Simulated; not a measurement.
# ZnS, PBE: a self-consistent calculation at fixed positions

Program: an electronic-structure code (development build), plane waves with its own PAW datasets. The cell is a known structure type with other elements put in, then strained and with its atoms displaced. It was generated, and needn't be a real material.

## Input

Lengths are in Å, energies in eV and positions fractional. Keys for the starting density, mixing and convergence are left out.

```yaml
crystal:
  lattice:
    - [0.002436, 2.757441, 2.757095]
    - [2.770845, -0.006741, 2.766272]
    - [2.791828, 2.7876, -0.027724]
  atoms:
    - { symbol: Zn, position: [0.259645, 0.234566, 0.323037] }
    - { symbol: S, position: [0.965069, 0.023049, 0.009591] }
kpoints:
  mp_grid: { grid: [6, 6, 6], shift: [0.0, 0.0, 0.0] }
magnetization:
  spin_polarized: false
scf:
  occupations: { method: fermi_dirac, width: 0.1474 }
  lower_state_search: "off"
hamiltonian:
  pseudopotentials: { kind: paw }
  xc: pbe
basis:
  ecutwfc: 420
```

## Result

- Free energy: -4222.5143 eV per cell, -2111.2571 eV per atom (its zero depends on the PAW datasets)
- Energy extrapolated to zero smearing: -4222.5142 eV per cell
- Valence electrons: 18
- k-points at the start of the run: 112
- Spin: not polarised

Electrons near each atom are the smooth valence density's integral over a sphere (radii in Å: Zn 1.40, S 1.32). The spheres may overlap, only waves up to 11 Å⁻¹ are summed, and the values aren't ionic charges.

| Atom | Electrons |
|---|---|
| Zn 1 | 11.30 |
| S 2 | 5.41 |

Long-wave Fourier components of the smooth valence density, as its integral over the cell times exp(-iG·r), in electrons:

| h k l | d, Å | Re | Im |
|---|---|---|---|
| 0 0 1 | 3.237 | -0.84 | -7.99 |
| 0 1 0 | 3.205 | 3.75 | -9.06 |
| 1 1 1 | 3.194 | 6.47 | 7.94 |
| 1 0 0 | 3.191 | 2.35 | -7.99 |
| 0 1 1 | 2.780 | -5.30 | 2.39 |
| 1 0 1 | 2.776 | -4.74 | 4.37 |
| 1 1 0 | 2.775 | -5.77 | -0.12 |
| 0 1 -1 | 1.976 | 6.11 | 3.31 |
| 1 1 2 | 1.972 | 4.74 | -4.96 |
| 1 0 -1 | 1.971 | 6.51 | 2.65 |
| 1 2 1 | 1.958 | 6.68 | -2.12 |
| 1 -1 0 | 1.956 | 6.87 | -0.76 |
| 2 1 1 | 1.950 | 6.23 | -2.79 |
| 1 0 2 | 1.685 | 4.79 | 3.07 |

This state isn't known to be the ground state.
